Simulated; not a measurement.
# TbBeH3, a composed functional: a self-consistent calculation at fixed positions

Program: an electronic-structure code (development build), plane waves with its own PAW datasets. The cell is a known structure type with other elements put in, then strained and with its atoms displaced. It was generated, and needn't be a real material.

## Input

Lengths are in Å, energies in eV and positions fractional. Keys for the starting density, mixing and convergence are left out.

```yaml
crystal:
  lattice:
    - [3.466235, -0.001056, 0.001655]
    - [-0.001056, 3.460196, -0.000784]
    - [0.001655, -0.000784, 3.462746]
  atoms:
    - { symbol: Tb, position: [0.4947, 0.497561, 0.492841] }
    - { symbol: Be, position: [0.005102, 0.995634, 0.997387] }
    - { symbol: H, position: [0.989425, 0.008667, 0.508832] }
    - { symbol: H, position: [0.496919, 0.993459, 0.01278] }
    - { symbol: H, position: [0.991813, 0.484256, 0.995678] }
kpoints:
  mp_grid: { grid: [5, 5, 5], shift: [0.0, 0.0, 0.0] }
magnetization:
  spin_polarized: false
scf:
  occupations: { method: tetrahedron }
  lower_state_search: "off"
hamiltonian:
  pseudopotentials: { kind: paw }
  xc: { exchange: { slater: 0.88, rpbe: 0.12 }, correlation: lyp }
basis:
  ecutwfc: 420
```

## Result

- Free energy: -9813.4722 eV per cell, -1962.6944 eV per atom (its zero depends on the PAW datasets)
- Valence electrons: 24
- k-points at the start of the run: 63
- Spin: not polarised

Electrons near each atom are the smooth valence density's integral over a sphere (radii in Å: Tb 1.40, Be 1.31, H 0.66). The spheres may overlap, only waves up to 11 Å⁻¹ are summed, and the values aren't ionic charges.

| Atom | Electrons |
|---|---|
| Tb 1 | 17.08 |
| Be 2 | 2.17 |
| H 3 | 0.64 |
| H 4 | 0.65 |
| H 5 | 0.64 |

Long-wave Fourier components of the smooth valence density, as its integral over the cell times exp(-iG·r), in electrons:

| h k l | d, Å | Re | Im |
|---|---|---|---|
| 1 0 0 | 3.466 | -11.4 | -0.39 |
| 0 0 1 | 3.463 | -11.4 | -0.57 |
| 0 1 0 | 3.460 | -11.4 | -0.26 |
| 1 0 1 | 2.451 | 9.46 | 0.83 |
| 1 -1 0 | 2.450 | 9.48 | 0.27 |
| 1 0 -1 | 2.449 | 9.49 | -0.25 |
| 0 1 -1 | 2.448 | 9.47 | -0.27 |
| 1 1 0 | 2.448 | 9.47 | 0.35 |
| 0 1 1 | 2.447 | 9.47 | 0.57 |
| 1 -1 1 | 2.001 | -8.93 | -0.46 |
| 1 1 1 | 1.999 | -8.90 | -0.77 |
| 1 -1 -1 | 1.999 | -8.92 | 0.13 |
| 1 1 -1 | 1.999 | -8.92 | -0.19 |
| 2 0 0 | 1.733 | 7.13 | 0.51 |

This state isn't known to be the ground state.
